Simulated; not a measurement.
# NiKNa2O2, a composed functional: a self-consistent calculation at fixed positions

Program: an electronic-structure code (development build), plane waves with its own PAW datasets. The cell is a known structure type with other elements put in, at an estimated volume. It was generated, and needn't be a real material.

## Input

Lengths are in Å, energies in eV and positions fractional. Keys for the starting density, mixing and convergence are left out.

```yaml
crystal:
  lattice:
    - [0.0, 4.347308, 0.0]
    - [4.347308, 0.0, 0.0]
    - [2.173654, 2.173654, -5.471058]
  atoms:
    - { symbol: Ni, position: [0.0, 0.0, 0.0], spin: 2.0 }
    - { symbol: K, position: [0.581, 0.581, 0.838], spin: 0.0 }
    - { symbol: Na, position: [0.266, 0.766, 0.468], spin: 0.0 }
    - { symbol: Na, position: [0.766, 0.266, 0.468], spin: 0.0 }
    - { symbol: O, position: [0.833, 0.833, 0.334], spin: 0.0 }
    - { symbol: O, position: [0.159, 0.159, 0.682], spin: 0.0 }
kpoints:
  mp_grid: { grid: [3, 3, 2], shift: [0, 0, 0] }
magnetization:
  spin_polarized: true
scf:
  occupations: { method: fermi_dirac, width: 0.0141 }
hamiltonian:
  pseudopotentials: { kind: paw }
  xc: { preset: r2scan0, exx: 0.207 }
total_charge: 1
basis:
  ecutwfc: 500
```

## Result

The hybrid ran on the mesh above. Its free energy and density were then corrected to a 5×5×4 mesh, by adding the change that an r2SCAN run showed between the two meshes.

- Free energy: -11506.7306 eV per cell, -1917.7884 eV per atom (its zero depends on the PAW datasets)
- Valence electrons: 56
- Spin: collinear
- Total spin moment of the cell: about 2.0 μB

Electrons near each atom are the smooth valence density's integral over a sphere (radii in Å: Ni 1.38, K 1.40, Na 1.40, O 0.95). The spheres may overlap, only waves up to 11 Å⁻¹ are summed, and the values aren't ionic charges. The spin moments are the program's own, from other spheres that don't overlap.

| Atom | Electrons | Spin moment, μB |
|---|---|---|
| Ni 1 | 17.92 | 1.55 |
| K 2 | 7.82 | -0.01 |
| Na 3 | 8.36 | 0.00 |
| Na 4 | 8.36 | 0.00 |
| O 5 | 5.64 | 0.19 |
| O 6 | 5.64 | 0.23 |

Long-wave Fourier components of the smooth valence density, as its integral over the cell times exp(-iG·r), in electrons:

| h k l | d, Å | Re | Im |
|---|---|---|---|
| 0 0 1 | 5.471 | -0.97 | 3.20 |
| 0 1 0 | 4.040 | 15.1 | 3.22 |
| 0 1 1 | 4.040 | 15.1 | -3.22 |
| 1 0 0 | 4.040 | 15.1 | 3.22 |
| 1 0 1 | 4.040 | 15.1 | -3.22 |
| 1 1 1 | 3.074 | 14.5 | 0.00 |
| 1 -1 0 | 3.074 | 14.5 | 0.00 |
| 0 1 2 | 2.794 | 4.11 | -4.05 |
| 0 1 -1 | 2.794 | 4.10 | 4.05 |
| 1 0 2 | 2.794 | 4.11 | -4.05 |
| 1 0 -1 | 2.794 | 4.10 | 4.05 |
| 0 0 2 | 2.736 | 17.8 | 9.75 |
| 1 1 0 | 2.680 | 23.7 | -6.59 |
| 1 1 2 | 2.680 | 23.7 | 6.59 |

This state isn't known to be the ground state.
